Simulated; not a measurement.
# Ni2Na4O4, r2SCAN: a self-consistent calculation at fixed positions

Program: an electronic-structure code (development build), plane waves with its own PAW datasets. The cell matches entry 1528248 of the Crystallography Open Database, at 0.998 times its volume per atom.

## Input

Lengths are in Å, energies in eV and positions fractional. Keys for the starting density, mixing and convergence are left out.

```yaml
crystal:
  lattice:
    - [1.40882251, 5.06576605, 0.0]
    - [1.40882251, -5.06576605, 0.0]
    - [0.0, 0.0, -8.27308539]
  atoms:
    - { symbol: Ni, position: [0.1219, 0.8781, 0.0] }
    - { symbol: Ni, position: [0.8781, 0.1219, 0.5] }
    - { symbol: Na, position: [0.3944, 0.6056, 0.1526] }
    - { symbol: Na, position: [0.6056, 0.3944, 0.6526] }
    - { symbol: Na, position: [0.1479, 0.8521, 0.3306] }
    - { symbol: Na, position: [0.8521, 0.1479, 0.8306] }
    - { symbol: O, position: [0.4799, 0.5201, 0.4099] }
    - { symbol: O, position: [0.5201, 0.4799, 0.9099] }
    - { symbol: O, position: [0.2795, 0.7205, 0.5922] }
    - { symbol: O, position: [0.7205, 0.2795, 0.0922] }
kpoints:
  mp_grid: { grid: [7, 7, 2], shift: [0.5, 0.5, 0.5] }
magnetization:
  spin_polarized: true
scf:
  occupations: { method: gaussian, width: 0.0594 }
hamiltonian:
  pseudopotentials: { kind: paw }
  xc: r2scan
basis:
  ecutwfc: 500
```

## Result

- Free energy: -19922.7985 eV per cell, -1992.2799 eV per atom (its zero depends on the PAW datasets)
- Energy extrapolated to zero smearing: -19922.7985 eV per cell
- Valence electrons: 96
- k-points at the start of the run: 16
- Spin: collinear, with every site's spin moment under 0.01 μB

Electrons near each atom are the smooth valence density's integral over a sphere (radii in Å: Ni 1.38, Na 1.40, O 0.95). The spheres may overlap, only waves up to 11 Å⁻¹ are summed, and the values aren't ionic charges.

| Atom | Electrons |
|---|---|
| Ni 1 | 18.44 |
| Ni 2 | 18.44 |
| Na 3 | 8.50 |
| Na 4 | 8.50 |
| Na 5 | 8.45 |
| Na 6 | 8.45 |
| O 7 | 5.71 |
| O 8 | 5.71 |
| O 9 | 5.70 |
| O 10 | 5.70 |

Long-wave Fourier components of the smooth valence density, as its integral over the cell times exp(-iG·r), in electrons:

| h k l | d, Å | Re | Im |
|---|---|---|---|
| 1 -1 0 | 5.066 | 1.01 | 0.00 |
| 1 -1 1 | 4.320 | -1.37 | -20.9 |
| 1 -1 -1 | 4.320 | 1.37 | -20.9 |
| 0 0 2 | 4.136 | 26.3 | -1.48 |
| 1 -1 2 | 3.204 | 2.37 | 9.94 |
| 1 -1 -2 | 3.204 | 2.37 | -9.94 |
| 0 1 0 | 2.715 | 6.21 | 0.00 |
| 1 0 0 | 2.715 | 6.21 | 0.00 |
| 0 1 1 | 2.579 | 11.2 | 9.50 |
| 0 1 -1 | 2.579 | -11.2 | 9.50 |
| 1 0 1 | 2.579 | -11.2 | -9.50 |
| 1 0 -1 | 2.579 | 11.2 | -9.50 |
| 2 -2 0 | 2.533 | -33.1 | 0.00 |
| 1 -1 3 | 2.422 | 2.86 | -45.9 |

This state isn't known to be the ground state.
